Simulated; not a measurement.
# Cr2Nb2O8, a composed functional: a self-consistent calculation at fixed positions

Program: an electronic-structure code (development build), plane waves with its own PAW datasets. The cell is a known structure type with other elements put in, at an estimated volume. It was generated, and needn't be a real material.

## Input

Lengths are in Å, energies in eV and positions fractional. Keys for the starting density, mixing and convergence are left out.

```yaml
crystal:
  lattice:
    - [0.0, 3.79550151, 0.0]
    - [6.19398454, -1.89775076, 0.0]
    - [1.99917582, 0.0, -6.30219252]
  atoms:
    - { symbol: Cr, position: [0.1947, 0.3894, 0.2012] }
    - { symbol: Cr, position: [0.8053, 0.6106, 0.7988] }
    - { symbol: Nb, position: [0.1023, 0.2046, 0.7709] }
    - { symbol: Nb, position: [0.8977, 0.7954, 0.2291] }
    - { symbol: O, position: [0.262, 0.524, 0.854] }
    - { symbol: O, position: [0.738, 0.476, 0.146] }
    - { symbol: O, position: [0.362, 0.724, 0.201] }
    - { symbol: O, position: [0.638, 0.276, 0.799] }
    - { symbol: O, position: [0.058, 0.116, 0.131] }
    - { symbol: O, position: [0.942, 0.884, 0.869] }
    - { symbol: O, position: [0.135, 0.27, 0.489] }
    - { symbol: O, position: [0.865, 0.73, 0.511] }
kpoints:
  mp_grid: { grid: [5, 3, 3], shift: [0.0, 0.5, 0.5] }
magnetization:
  spin_polarized: false
scf:
  occupations: { method: fermi_dirac, width: 0.0113 }
  lower_state_search: "off"
hamiltonian:
  pseudopotentials: { kind: paw }
  xc: { exchange: rpw86, correlation: pbe }
basis:
  ecutwfc: 420
```

## Result

- Free energy: -20578.3823 eV per cell, -1714.8652 eV per atom (its zero depends on the PAW datasets)
- Energy extrapolated to zero smearing: -20578.3784 eV per cell
- Valence electrons: 102
- k-points at the start of the run: 23
- Spin: not polarised

Electrons near each atom are the smooth valence density's integral over a sphere (radii in Å: Cr 1.40, Nb 1.40, O 0.95). The spheres may overlap, only waves up to 11 Å⁻¹ are summed, and the values aren't ionic charges.

| Atom | Electrons |
|---|---|
| Cr 1 | 14.24 |
| Cr 2 | 14.24 |
| Nb 3 | 12.27 |
| Nb 4 | 12.27 |
| O 5 | 5.72 |
| O 6 | 5.72 |
| O 7 | 5.82 |
| O 8 | 5.82 |
| O 9 | 5.80 |
| O 10 | 5.80 |
| O 11 | 5.82 |
| O 12 | 5.82 |

Long-wave Fourier components of the smooth valence density, as the integral over the cell of the density times exp(-iG·r), in electrons:

| h k l | d, Å | Re | Im |
|---|---|---|---|
| 0 0 1 | 6.302 | 17.0 | 0.00 |
| 0 1 0 | 5.904 | -18.8 | 0.00 |
| 0 1 1 | 5.156 | 2.33 | 0.00 |
| 0 1 -1 | 3.776 | -9.76 | 0.00 |
| 1 -1 0 | 3.613 | 28.2 | 0.00 |
| 1 0 0 | 3.613 | 28.2 | 0.00 |
| 1 0 1 | 3.268 | -10.3 | 0.00 |
| 1 -1 -1 | 3.268 | -10.3 | 0.00 |
| 0 1 2 | 3.213 | 5.67 | 0.00 |
| 0 0 2 | 3.151 | -30.5 | 0.00 |
| 0 2 1 | 3.051 | 29.3 | 0.00 |
| 1 0 -1 | 3.017 | 11.8 | 0.00 |
| 1 -1 1 | 3.017 | 11.8 | 0.00 |
| 0 2 0 | 2.952 | -15.3 | 0.00 |

This state isn't known to be the ground state. Spin polarisation was switched off, and a magnetic state may lie much lower.
